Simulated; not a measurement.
# Cd2CuHf, r2SCAN: a self-consistent calculation at fixed positions

Program: an electronic-structure code (development build), plane waves with its own PAW datasets. The cell is a known structure type with other elements put in, then strained and with its atoms displaced. It was generated, and needn't be a real material.

## Input

Lengths are in Å, energies in eV and positions fractional. Keys for the starting density, mixing and convergence are left out.

```yaml
crystal:
  lattice:
    - [0.027846, 3.529909, 3.362781]
    - [3.402983, -0.05314, 3.443766]
    - [3.354609, 3.56252, -0.004765]
  atoms:
    - { symbol: Cd, position: [0.008169, 0.952195, 0.016546] }
    - { symbol: Cd, position: [0.743941, 0.770582, 0.74992] }
    - { symbol: Cu, position: [0.515344, 0.493267, 0.491381] }
    - { symbol: Hf, position: [0.266386, 0.244351, 0.240499] }
kpoints:
  mp_grid: { grid: [5, 5, 5], shift: [0.5, 0.0, 0.5] }
magnetization:
  spin_polarized: false
scf:
  occupations: { method: fermi_dirac }
  lower_state_search: "off"
hamiltonian:
  pseudopotentials: { kind: paw }
  xc: r2scan
basis:
  ecutwfc: 500
```

## Result

- Free energy: -38900.0140 eV per cell, -9725.0035 eV per atom (its zero depends on the PAW datasets)
- Energy extrapolated to zero smearing: -38899.9849 eV per cell
- Valence electrons: 85
- k-points at the start of the run: 63
- Spin: not polarised

Electrons near each atom are the smooth valence density's integral over a sphere (radii in Å: Cd 1.40, Cu 1.40, Hf 1.40). The spheres may overlap, only waves up to 11 Å⁻¹ are summed, and the values aren't ionic charges.

| Atom | Electrons |
|---|---|
| Cd 1 | 18.91 |
| Cd 2 | 18.74 |
| Cu 3 | 18.36 |
| Hf 4 | 23.69 |

Long-wave Fourier components of the smooth valence density, as its integral over the cell times exp(-iG·r), in electrons:

| h k l | d, Å | Re | Im |
|---|---|---|---|
| 0 1 0 | 4.048 | 1.61 | -0.59 |
| 0 0 1 | 3.970 | 0.66 | -6.88 |
| 1 1 1 | 3.968 | -1.92 | 6.74 |
| 1 0 0 | 3.922 | -3.12 | -3.52 |
| 1 0 1 | 3.572 | -3.65 | -2.73 |
| 1 1 0 | 3.404 | -3.61 | 5.36 |
| 0 1 1 | 3.364 | -3.32 | 4.40 |
| 0 1 -1 | 2.495 | 50.5 | 2.55 |
| 1 -1 0 | 2.456 | 49.7 | -5.89 |
| 1 1 2 | 2.442 | 50.6 | 0.91 |
| 2 1 1 | 2.435 | 50.3 | -2.42 |
| 1 2 1 | 2.420 | 48.9 | 3.36 |
| 1 0 -1 | 2.366 | 49.0 | -3.25 |
| 1 -1 1 | 2.155 | -5.69 | -6.63 |

This state isn't known to be the ground state.
